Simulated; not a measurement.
# Pb2S4O6Ga2, r2SCAN: a self-consistent calculation at fixed positions

Program: an electronic-structure code (development build), plane waves with its own PAW datasets. The cell is a stack of two films. It was generated, and needn't be a real material.

## Input

Lengths are in Å, energies in eV and positions fractional. Keys for the starting density, mixing and convergence are left out.

```yaml
crystal:
  lattice:
    - [5.225001, 0.025143, -0.02184]
    - [0.029567, 6.109033, -0.142517]
    - [-0.040558, -0.225066, 9.873888]
  atoms:
    - { symbol: Pb, position: [0.727656, 0.489897, 0.292838] }
    - { symbol: Pb, position: [0.237514, 0.992318, 0.162173] }
    - { symbol: S, position: [0.232021, 0.501955, 0.039743] }
    - { symbol: S, position: [0.736311, 0.98408, 0.420022] }
    - { symbol: O, position: [0.241082, 0.332516, 0.340514] }
    - { symbol: O, position: [0.735501, 0.145706, 0.120596] }
    - { symbol: O, position: [0.013308, 0.628585, 0.092559] }
    - { symbol: O, position: [0.519569, 0.855912, 0.363553] }
    - { symbol: O, position: [0.96079, 0.856415, 0.365799] }
    - { symbol: O, position: [0.461176, 0.629874, 0.093033] }
    - { symbol: Ga, position: [0.647884, 0.398691, 0.613846] }
    - { symbol: Ga, position: [0.151822, 0.760156, 0.61428] }
    - { symbol: S, position: [0.663381, 0.897912, 0.861919] }
    - { symbol: S, position: [0.152809, 0.259083, 0.859279] }
kpoints:
  mp_grid: { grid: [4, 3, 2], shift: [0.0, 0.5, 0.0] }
magnetization:
  spin_polarized: false
scf:
  occupations: { method: fermi_dirac }
  lower_state_search: "off"
hamiltonian:
  pseudopotentials: { kind: paw }
  xc: r2scan
basis:
  ecutwfc: 500
```

## Result

- Free energy: -38441.7169 eV per cell, -2745.8369 eV per atom (its zero depends on the PAW datasets)
- Energy extrapolated to zero smearing: -38441.5354 eV per cell
- Valence electrons: 114
- k-points at the start of the run: 14
- Spin: not polarised

Electrons near each atom are the smooth valence density's integral over a sphere (radii in Å: Pb 1.40, S 1.32, O 0.95, Ga 1.40). The spheres may overlap, only waves up to 11 Å⁻¹ are summed, and the values aren't ionic charges.

| Atom | Electrons |
|---|---|
| Pb 1 | 11.73 |
| Pb 2 | 11.70 |
| S 3 | 7.46 |
| S 4 | 7.46 |
| O 5 | 5.38 |
| O 6 | 5.35 |
| O 7 | 5.92 |
| O 8 | 5.93 |
| O 9 | 5.90 |
| O 10 | 5.84 |
| Ga 11 | 11.39 |
| Ga 12 | 11.38 |
| S 13 | 4.82 |
| S 14 | 4.98 |

Long-wave Fourier components of the smooth valence density, as its integral over the cell times exp(-iG·r), in electrons:

| h k l | d, Å | Re | Im |
|---|---|---|---|
| 0 0 1 | 9.866 | -4.37 | -27.0 |
| 0 1 0 | 6.104 | -4.94 | 10.3 |
| 0 1 -1 | 5.301 | 0.32 | -0.54 |
| 1 0 0 | 5.225 | -0.74 | 0.28 |
| 0 1 1 | 5.087 | 4.35 | -7.42 |
| 0 0 2 | 4.933 | -5.78 | -14.9 |
| 1 0 -1 | 4.633 | -0.12 | -11.7 |
| 1 0 1 | 4.602 | 2.98 | -9.73 |
| 1 1 0 | 3.988 | 12.5 | -1.63 |
| 1 -1 0 | 3.951 | -3.90 | -14.4 |
| 0 1 -2 | 3.926 | -6.03 | -3.77 |
| 0 1 2 | 3.753 | 3.54 | 13.1 |
| 1 1 -1 | 3.744 | -1.01 | -9.11 |
| 1 -1 1 | 3.698 | -1.94 | 9.61 |

This state isn't known to be the ground state.
